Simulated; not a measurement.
# LaCoGe3, PBEsol: a self-consistent calculation at fixed positions

Program: an electronic-structure code (development build), plane waves with its own PAW datasets. The cell is a known structure type with other elements put in, then strained and with its atoms displaced. It was generated, and needn't be a real material.

## Input

Lengths are in Å, energies in eV and positions fractional. Keys for the starting density, mixing and convergence are left out.

```yaml
crystal:
  lattice:
    - [0.000499, 4.482339, 0.001537]
    - [4.481234, 0.000499, 0.000953]
    - [2.239778, 2.239663, -5.115419]
  atoms:
    - { symbol: La, position: [0.98849, 0.956692, 0.990582] }
    - { symbol: Co, position: [0.641006, 0.629098, 0.704873] }
    - { symbol: Ge, position: [0.424294, 0.408476, 0.196921] }
    - { symbol: Ge, position: [0.743778, 0.251667, 0.457561] }
    - { symbol: Ge, position: [0.242016, 0.699018, 0.488985] }
kpoints:
  mp_grid: { grid: [5, 5, 4], shift: [0.0, 0.0, 0.0] }
magnetization:
  spin_polarized: false
scf:
  occupations: { method: fermi_dirac }
  lower_state_search: "off"
hamiltonian:
  pseudopotentials: { kind: paw }
  xc: pbesol
basis:
  ecutwfc: 420
```

## Result

- Free energy: -24016.9138 eV per cell, -4803.3828 eV per atom (its zero depends on the PAW datasets)
- Energy extrapolated to zero smearing: -24016.8718 eV per cell
- Valence electrons: 70
- k-points at the start of the run: 51
- Spin: not polarised

Electrons near each atom are the smooth valence density's integral over a sphere (radii in Å: La 1.40, Co 1.39, Ge 1.40). The spheres may overlap, only waves up to 11 Å⁻¹ are summed, and the values aren't ionic charges.

| Atom | Electrons |
|---|---|
| La 1 | 8.13 |
| Co 2 | 16.63 |
| Ge 3 | 13.09 |
| Ge 4 | 12.98 |
| Ge 5 | 12.99 |

Long-wave Fourier components of the smooth valence density, as the integral over the cell of the density times exp(-iG·r), in electrons:

| h k l | d, Å | Re | Im |
|---|---|---|---|
| 0 0 1 | 5.117 | -16.6 | -0.33 |
| 1 0 0 | 4.107 | -12.9 | 6.50 |
| 0 1 0 | 4.106 | -17.1 | 5.44 |
| 1 0 1 | 4.105 | -8.23 | -2.90 |
| 0 1 1 | 4.104 | -8.94 | -3.08 |
| 1 1 1 | 3.170 | 7.99 | -5.28 |
| 1 -1 0 | 3.169 | 7.52 | -0.66 |
| 1 0 -1 | 2.715 | 13.7 | -4.10 |
| 0 1 -1 | 2.715 | 20.7 | -2.76 |
| 0 1 2 | 2.714 | 18.0 | 7.28 |
| 1 0 2 | 2.714 | 15.1 | 3.89 |
| 1 1 0 | 2.695 | 23.5 | 0.73 |
| 1 -1 -1 | 2.694 | 20.1 | -8.63 |
| 1 -1 1 | 2.694 | 20.3 | 3.32 |

This state isn't known to be the ground state. Spin polarisation was switched off, and a magnetic state may lie much lower.
